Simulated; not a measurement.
# Re2Ca6H4, BLYP: a self-consistent calculation at fixed positions

Program: an electronic-structure code (development build), plane waves with its own PAW datasets. The cell is a known structure type with other elements put in, at an estimated volume. It was generated, and needn't be a real material.

## Input

Lengths are in Å, energies in eV and positions fractional. Keys for the starting density, mixing and convergence are left out.

```yaml
crystal:
  lattice:
    - [4.282288, 5.49601, 0.0]
    - [4.282288, -5.49601, 0.0]
    - [0.0, 0.0, -5.036109]
  atoms:
    - { symbol: Re, position: [0.69275, 0.30725, 0.75] }
    - { symbol: Re, position: [0.30725, 0.69275, 0.25] }
    - { symbol: Ca, position: [0.1099, 0.8901, 0.75] }
    - { symbol: Ca, position: [0.8901, 0.1099, 0.25] }
    - { symbol: Ca, position: [0.591, 0.8142, 0.75] }
    - { symbol: Ca, position: [0.409, 0.1858, 0.25] }
    - { symbol: Ca, position: [0.8142, 0.591, 0.25] }
    - { symbol: Ca, position: [0.1858, 0.409, 0.75] }
    - { symbol: H, position: [0.149, 0.149, 0.0] }
    - { symbol: H, position: [0.851, 0.851, 0.5] }
    - { symbol: H, position: [0.851, 0.851, 0.0] }
    - { symbol: H, position: [0.149, 0.149, 0.5] }
kpoints:
  mp_grid: { grid: [3, 3, 4], shift: [0.0, 0.0, 0.0] }
magnetization:
  spin_polarized: false
scf:
  occupations: { method: cold, width: 0.2124 }
  lower_state_search: "off"
hamiltonian:
  pseudopotentials: { kind: paw }
  xc: blyp
basis:
  ecutwfc: 420
```

## Result

- Free energy: -32782.0911 eV per cell, -2731.8409 eV per atom (its zero depends on the PAW datasets)
- Energy extrapolated to zero smearing: -32782.0998 eV per cell
- Valence electrons: 94
- k-points at the start of the run: 12
- Spin: not polarised

Electrons near each atom are the smooth valence density's integral over a sphere (radii in Å: Re 1.40, Ca 1.40, H 0.66). The spheres may overlap, only waves up to 11 Å⁻¹ are summed, and the values aren't ionic charges.

| Atom | Electrons |
|---|---|
| Re 1 | 13.36 |
| Re 2 | 13.36 |
| Ca 3 | 8.57 |
| Ca 4 | 8.57 |
| Ca 5 | 8.54 |
| Ca 6 | 8.54 |
| Ca 7 | 8.54 |
| Ca 8 | 8.54 |
| H 9 | 0.73 |
| H 10 | 0.73 |
| H 11 | 0.73 |
| H 12 | 0.73 |

Long-wave Fourier components of the smooth valence density, as its integral over the cell times exp(-iG·r), in electrons:

| h k l | d, Å | Re | Im |
|---|---|---|---|
| 0 1 0 | 6.756 | -1.47 | 0.00 |
| 1 0 0 | 6.756 | -1.47 | 0.00 |
| 1 -1 0 | 5.496 | -6.53 | 0.00 |
| 1 1 0 | 4.282 | 11.7 | 0.00 |
| 0 1 1 | 4.038 | 5.88 | 0.00 |
| 0 1 -1 | 4.038 | -5.88 | 0.00 |
| 1 0 1 | 4.038 | -5.88 | 0.00 |
| 1 0 -1 | 4.038 | 5.88 | 0.00 |
| 1 -1 1 | 3.713 | 0.17 | 0.00 |
| 1 -1 -1 | 3.713 | -0.17 | 0.00 |
| 0 2 0 | 3.378 | -16.0 | 0.00 |
| 2 0 0 | 3.378 | -16.0 | 0.00 |
| 1 -2 0 | 3.369 | 16.2 | 0.00 |
| 2 -1 0 | 3.369 | 16.2 | 0.00 |

This state isn't known to be the ground state.
